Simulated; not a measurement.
# Cl6C6, PBE: a self-consistent calculation at fixed positions

Program: an electronic-structure code (development build), plane waves with its own PAW datasets. The cell is a known structure type with other elements put in, then strained and with its atoms displaced. It was generated, and needn't be a real material.

## Input

Lengths are in Å, energies in eV and positions fractional. Keys for the starting density, mixing and convergence are left out.

```yaml
crystal:
  lattice:
    - [5.042092, 4.361843, 0.039694]
    - [5.039988, -4.359365, 0.032378]
    - [0.720289, -0.004638, -5.789185]
  atoms:
    - { symbol: Cl, position: [0.23154, 0.237538, 0.381715] }
    - { symbol: Cl, position: [0.762889, 0.743294, 0.599413] }
    - { symbol: Cl, position: [0.788558, 0.413217, 0.190111] }
    - { symbol: Cl, position: [0.579897, 0.207293, 0.816695] }
    - { symbol: Cl, position: [0.209164, 0.595668, 0.836343] }
    - { symbol: Cl, position: [0.413391, 0.786548, 0.161618] }
    - { symbol: C, position: [0.116924, 0.086682, 0.146444] }
    - { symbol: C, position: [0.904925, 0.898602, 0.824504] }
    - { symbol: C, position: [0.89035, 0.21135, 0.103184] }
    - { symbol: C, position: [0.812827, 0.100096, 0.904505] }
    - { symbol: C, position: [0.112723, 0.786102, 0.934665] }
    - { symbol: C, position: [0.22503, 0.868958, 0.076305] }
kpoints:
  mp_grid: { grid: [3, 3, 3], shift: [0.0, 0.5, 0.0] }
magnetization:
  spin_polarized: false
scf:
  occupations: { method: fermi_dirac }
  lower_state_search: "off"
hamiltonian:
  pseudopotentials: { kind: paw }
  xc: pbe
basis:
  ecutwfc: 420
```

## Result

- Free energy: -7974.4473 eV per cell, -664.5373 eV per atom (its zero depends on the PAW datasets)
- Energy extrapolated to zero smearing: -7974.4468 eV per cell
- Valence electrons: 66
- k-points at the start of the run: 14
- Spin: not polarised

Electrons near each atom are the smooth valence density's integral over a sphere (radii in Å: Cl 1.28, C 1.06). The spheres may overlap, only waves up to 11 Å⁻¹ are summed, and the values aren't ionic charges.

| Atom | Electrons |
|---|---|
| Cl 1 | 6.11 |
| Cl 2 | 6.04 |
| Cl 3 | 6.67 |
| Cl 4 | 6.40 |
| Cl 5 | 6.84 |
| Cl 6 | 6.96 |
| C 7 | 3.70 |
| C 8 | 3.81 |
| C 9 | 4.35 |
| C 10 | 4.19 |
| C 11 | 4.86 |
| C 12 | 5.08 |

Long-wave Fourier components of the smooth valence density, as its integral over the cell times exp(-iG·r), in electrons:

| h k l | d, Å | Re | Im |
|---|---|---|---|
| 1 0 0 | 6.579 | 6.54 | -0.87 |
| 0 1 0 | 6.574 | 5.83 | 1.06 |
| 0 0 1 | 5.794 | 16.6 | -0.54 |
| 1 1 0 | 5.007 | 8.06 | -0.88 |
| 0 1 1 | 4.525 | -1.58 | 2.16 |
| 1 0 1 | 4.520 | -2.31 | -2.84 |
| 1 -1 0 | 4.361 | -3.62 | -0.81 |
| 1 0 -1 | 4.195 | 10.0 | -2.33 |
| 0 1 -1 | 4.189 | 11.0 | 0.88 |
| 1 1 1 | 4.027 | -5.29 | 0.49 |
| 1 1 -1 | 3.587 | 39.0 | 0.03 |
| 1 -1 -1 | 3.487 | -13.0 | 0.33 |
| 1 -1 1 | 3.481 | -12.4 | 0.92 |
| 2 0 0 | 3.289 | -12.3 | 0.51 |

This state isn't known to be the ground state.
